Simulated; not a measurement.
# Yb3Pd3Tl3, PBE: a self-consistent calculation at fixed positions

Program: an electronic-structure code (development build), plane waves with its own PAW datasets. The cell matches entry 1523615 of the Crystallography Open Database, at 1.020 times its volume per atom.

## Input

Lengths are in Å, energies in eV and positions fractional. Keys for the starting density, mixing and convergence are left out.

```yaml
crystal:
  lattice:
    - [3.884537, 6.728215, 0.0]
    - [-3.884537, 6.728215, 0.0]
    - [0.0, 0.0, 3.924293]
  atoms:
    - { symbol: Yb, position: [0.585, 0.415, 0.5] }
    - { symbol: Yb, position: [0.415, 0.0, 0.5] }
    - { symbol: Yb, position: [0.0, 0.585, 0.5] }
    - { symbol: Pd, position: [0.0, 0.0, 0.5] }
    - { symbol: Pd, position: [0.3333, 0.3334, 0.0] }
    - { symbol: Pd, position: [0.6667, 0.6666, 0.0] }
    - { symbol: Tl, position: [0.245, 0.755, 0.0] }
    - { symbol: Tl, position: [0.755, 0.0, 0.0] }
    - { symbol: Tl, position: [0.0, 0.245, 0.0] }
kpoints:
  mp_grid: { grid: [3, 3, 5], shift: [0.0, 0.0, 0.0] }
magnetization:
  spin_polarized: false
scf:
  occupations: { method: fermi_dirac }
  lower_state_search: "off"
hamiltonian:
  pseudopotentials: { kind: paw }
  xc: pbe
basis:
  ecutwfc: 420
```

## Result

- Free energy: -96641.1121 eV per cell, -10737.9013 eV per atom (its zero depends on the PAW datasets)
- Energy extrapolated to zero smearing: -96640.9072 eV per cell
- Valence electrons: 165
- k-points at the start of the run: 12
- Spin: not polarised

Electrons near each atom are the smooth valence density's integral over a sphere (radii in Å: Yb 1.40, Pd 1.40, Tl 1.40). The spheres may overlap, only waves up to 11 Å⁻¹ are summed, and the values aren't ionic charges.

| Atom | Electrons |
|---|---|
| Yb 1 | 22.00 |
| Yb 2 | 22.00 |
| Yb 3 | 22.00 |
| Pd 4 | 17.45 |
| Pd 5 | 17.28 |
| Pd 6 | 17.28 |
| Tl 7 | 11.43 |
| Tl 8 | 11.43 |
| Tl 9 | 11.43 |

Long-wave Fourier components of the smooth valence density, as its integral over the cell times exp(-iG·r), in electrons:

| h k l | d, Å | Re | Im |
|---|---|---|---|
| 0 1 0 | 6.728 | -3.80 | 0.00 |
| 1 0 0 | 6.728 | -3.78 | 0.00 |
| 1 1 0 | 6.728 | -3.78 | 0.00 |
| 0 0 1 | 3.924 | -16.0 | 0.00 |
| 1 2 0 | 3.885 | 10.1 | -18.5 |
| 1 -1 0 | 3.885 | 10.1 | -18.5 |
| 2 1 0 | 3.885 | 10.1 | 18.5 |
| 0 1 1 | 3.390 | -4.64 | 0.00 |
| 0 1 -1 | 3.390 | -4.64 | 0.00 |
| 1 0 1 | 3.390 | -4.62 | 0.00 |
| 1 0 -1 | 3.390 | -4.62 | 0.00 |
| 1 1 1 | 3.390 | -4.62 | 0.00 |
| 1 1 -1 | 3.390 | -4.62 | 0.00 |
| 0 2 0 | 3.364 | 26.6 | 0.00 |

This state isn't known to be the ground state.
